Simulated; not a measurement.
# AgBiSe2, r2SCAN: a self-consistent calculation at fixed positions

Program: an electronic-structure code (development build), plane waves with its own PAW datasets. The cell matches entry 9011022 of the Crystallography Open Database, at 0.992 times its volume per atom.

## Input

Lengths are in Å, energies in eV and positions fractional. Keys for the starting density, mixing and convergence are left out.

```yaml
crystal:
  lattice:
    - [1.231821, -3.967093, 0.0]
    - [0.0, 2.174785, -3.539144]
    - [5.772159, 3.967093, 0.0]
  atoms:
    - { symbol: Ag, position: [0.0, 0.0, 0.0] }
    - { symbol: Bi, position: [0.5, 0.5, 0.5] }
    - { symbol: Se, position: [0.26, 0.74, 0.78] }
    - { symbol: Se, position: [0.74, 0.26, 0.22] }
kpoints:
  mp_grid: { grid: [5, 5, 3], shift: [0.5, 0.5, 0.0] }
magnetization:
  spin_polarized: false
scf:
  occupations: { method: fermi_dirac, width: 0.1055 }
  lower_state_search: "off"
hamiltonian:
  pseudopotentials: { kind: paw }
  xc: r2scan
basis:
  ecutwfc: 500
```

## Result

- Free energy: -30972.4575 eV per cell, -7743.1144 eV per atom (its zero depends on the PAW datasets)
- Energy extrapolated to zero smearing: -30972.4562 eV per cell
- Valence electrons: 66
- k-points at the start of the run: 24
- Spin: not polarised

Electrons near each atom are the smooth valence density's integral over a sphere (radii in Å: Ag 1.40, Bi 1.40, Se 1.40). The spheres may overlap, only waves up to 11 Å⁻¹ are summed, and the values aren't ionic charges.

| Atom | Electrons |
|---|---|
| Ag 1 | 17.99 |
| Bi 2 | 12.61 |
| Se 3 | 14.99 |
| Se 4 | 14.99 |

Long-wave Fourier components of the smooth valence density, as its integral over the cell times exp(-iG·r), in electrons:

| h k l | d, Å | Re | Im |
|---|---|---|---|
| 0 0 1 | 6.581 | 10.0 | 0.00 |
| 1 -1 -1 | 3.539 | 3.40 | 0.00 |
| 0 1 0 | 3.539 | 3.40 | 0.00 |
| 1 0 0 | 3.539 | 3.40 | 0.00 |
| 0 1 1 | 3.380 | -0.78 | 0.00 |
| 1 0 -1 | 3.380 | -0.78 | 0.00 |
| 1 -1 0 | 3.380 | -0.77 | 0.00 |
| 0 0 2 | 3.290 | 0.54 | 0.00 |
| 0 1 -1 | 2.907 | 40.6 | 0.00 |
| 1 0 1 | 2.907 | 40.6 | 0.00 |
| 1 -1 -2 | 2.907 | 40.6 | 0.00 |
| 0 1 2 | 2.659 | -1.44 | 0.00 |
| 1 0 -2 | 2.659 | -1.44 | 0.00 |
| 1 -1 1 | 2.659 | -1.44 | 0.00 |

This state isn't known to be the ground state.
